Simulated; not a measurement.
# Nd2, r2SCAN: a self-consistent calculation at fixed positions

Program: an electronic-structure code (development build), plane waves with its own PAW datasets. The cell is strained, with displaced atoms. It was generated, and needn't be a real material.

## Input

Lengths are in Å, energies in eV and positions fractional. Keys for the starting density, mixing and convergence are left out.

```yaml
crystal:
  lattice:
    - [-2.419535, -0.02374, 2.424185]
    - [2.351738, -0.057322, 2.356389]
    - [-0.033582, 4.85403, -0.081062]
  atoms:
    - { symbol: Nd, position: [0.991615, 0.9874, 0.966073], spin: 3.0 }
    - { symbol: Nd, position: [0.460723, 0.501617, 0.453579], spin: 3.0 }
kpoints:
  mp_grid: { grid: [5, 5, 4], shift: [0.5, 0.5, 0.0] }
magnetization:
  spin_polarized: true
scf:
  occupations: { method: fermi_dirac }
hamiltonian:
  pseudopotentials: { kind: paw }
  xc: r2scan
basis:
  ecutwfc: 500
```

## Result

- Free energy: -14690.2513 eV per cell, -7345.1257 eV per atom (its zero depends on the PAW datasets)
- Energy extrapolated to zero smearing: -14690.2043 eV per cell
- Valence electrons: 28
- k-points at the start of the run: 51
- Spin: collinear
- Total spin moment of the cell: about 7.4 μB

Electrons near each atom are the smooth valence density's integral over a sphere (radii in Å: Nd 1.40). The spheres may overlap, only waves up to 11 Å⁻¹ are summed, and the values aren't ionic charges. The spin moments are the program's own, from other spheres that don't overlap.

| Atom | Electrons | Spin moment, μB |
|---|---|---|
| Nd 1 | 11.76 | 3.44 |
| Nd 2 | 11.76 | 3.44 |

Long-wave Fourier components of the smooth valence density, as its integral over the cell times exp(-iG·r), in electrons:

| h k l | d, Å | Re | Im |
|---|---|---|---|
| 0 0 1 | 4.852 | 0.20 | -0.78 |
| 1 0 0 | 3.425 | 0.22 | -1.45 |
| 0 1 0 | 3.328 | -0.02 | 0.65 |
| 1 0 -1 | 2.816 | 11.9 | -1.22 |
| 0 1 -1 | 2.789 | 11.5 | -2.54 |
| 1 0 1 | 2.780 | 10.7 | 4.55 |
| 0 1 1 | 2.702 | 10.8 | 3.19 |
| 0 0 2 | 2.426 | 8.34 | 4.61 |
| 1 1 0 | 2.389 | 9.11 | 1.70 |
| 1 -1 0 | 2.385 | 9.09 | 1.05 |
| 1 1 -1 | 2.172 | -0.01 | -0.12 |
| 1 -1 1 | 2.153 | 0.49 | -1.28 |
| 1 -1 -1 | 2.128 | -0.11 | -0.78 |
| 1 1 1 | 2.115 | 0.28 | -0.59 |

This state isn't known to be the ground state. An open f shell has many self-consistent states, and a run often ends in a higher one.
